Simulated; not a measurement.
# RbFeBr3, r2SCAN +U: a self-consistent calculation at fixed positions

Program: an electronic-structure code (development build), plane waves with its own PAW datasets. The cell is a known structure type with other elements put in, then strained and with its atoms displaced. It was generated, and needn't be a real material.

## Input

Lengths are in Å, energies in eV and positions fractional. Keys for the starting density, mixing and convergence are left out.

```yaml
crystal:
  lattice:
    - [5.26183, 0.082893, -0.20149]
    - [0.082893, 5.016566, -0.082725]
    - [-0.20149, -0.082725, 5.170518]
  atoms:
    - { symbol: Rb, position: [0.965537, 0.921175, 0.014589] }
    - { symbol: Fe, position: [0.493568, 0.465023, 0.535742] }
    - { symbol: Br, position: [0.991387, 0.49423, 0.570791] }
    - { symbol: Br, position: [0.585133, 0.954753, 0.447013] }
    - { symbol: Br, position: [0.457498, 0.488945, 0.997645] }
kpoints:
  mp_grid: { grid: [4, 4, 4], shift: [0.5, 0.0, 0.0] }
magnetization:
  spin_polarized: false
scf:
  occupations: { method: fermi_dirac }
  lower_state_search: "off"
hamiltonian:
  pseudopotentials: { kind: paw }
  xc: r2scan
  hubbard:
    projectors: all-electron-ortho-atomic
    sites: [{ species: Fe, l: d, u_eff: 6.51 }]
basis:
  ecutwfc: 500
```

## Result

- Free energy: -16143.8669 eV per cell, -3228.7734 eV per atom (its zero depends on the PAW datasets)
- Energy extrapolated to zero smearing: -16143.8669 eV per cell
- Valence electrons: 46
- k-points at the start of the run: 32
- Spin: not polarised

Electrons near each atom are the smooth valence density's integral over a sphere (radii in Å: Rb 1.40, Fe 1.40, Br 1.40). The spheres may overlap, only waves up to 11 Å⁻¹ are summed, and the values aren't ionic charges.

| Atom | Electrons |
|---|---|
| Rb 1 | 7.48 |
| Fe 2 | 15.06 |
| Br 3 | 6.19 |
| Br 4 | 6.20 |
| Br 5 | 6.22 |

Eigenvalues of the Hubbard occupation matrices (for one spin):

- Fe 2 3d: 0.11 0.12 1.00 1.00 1.00

Long-wave Fourier components of the smooth valence density, as its integral over the cell times exp(-iG·r), in electrons:

| h k l | d, Å | Re | Im |
|---|---|---|---|
| 1 0 0 | 5.248 | -11.8 | 2.47 |
| 0 0 1 | 5.157 | -11.4 | 3.14 |
| 0 1 0 | 5.013 | -13.0 | 1.00 |
| 1 0 -1 | 3.827 | 12.3 | -1.17 |
| 1 1 0 | 3.681 | 11.9 | 8.51 |
| 0 1 -1 | 3.651 | 11.1 | 10.0 |
| 1 -1 0 | 3.571 | 14.2 | -0.15 |
| 1 0 1 | 3.546 | 13.5 | -2.01 |
| 0 1 1 | 3.541 | 13.4 | -2.08 |
| 1 1 -1 | 3.110 | 1.04 | -1.40 |
| 1 -1 -1 | 2.978 | -0.65 | -2.13 |
| 1 -1 1 | 2.895 | 0.99 | 1.16 |
| 1 1 1 | 2.894 | -0.11 | 2.17 |
| 2 0 0 | 2.624 | 18.6 | 1.72 |

This state isn't known to be the ground state.
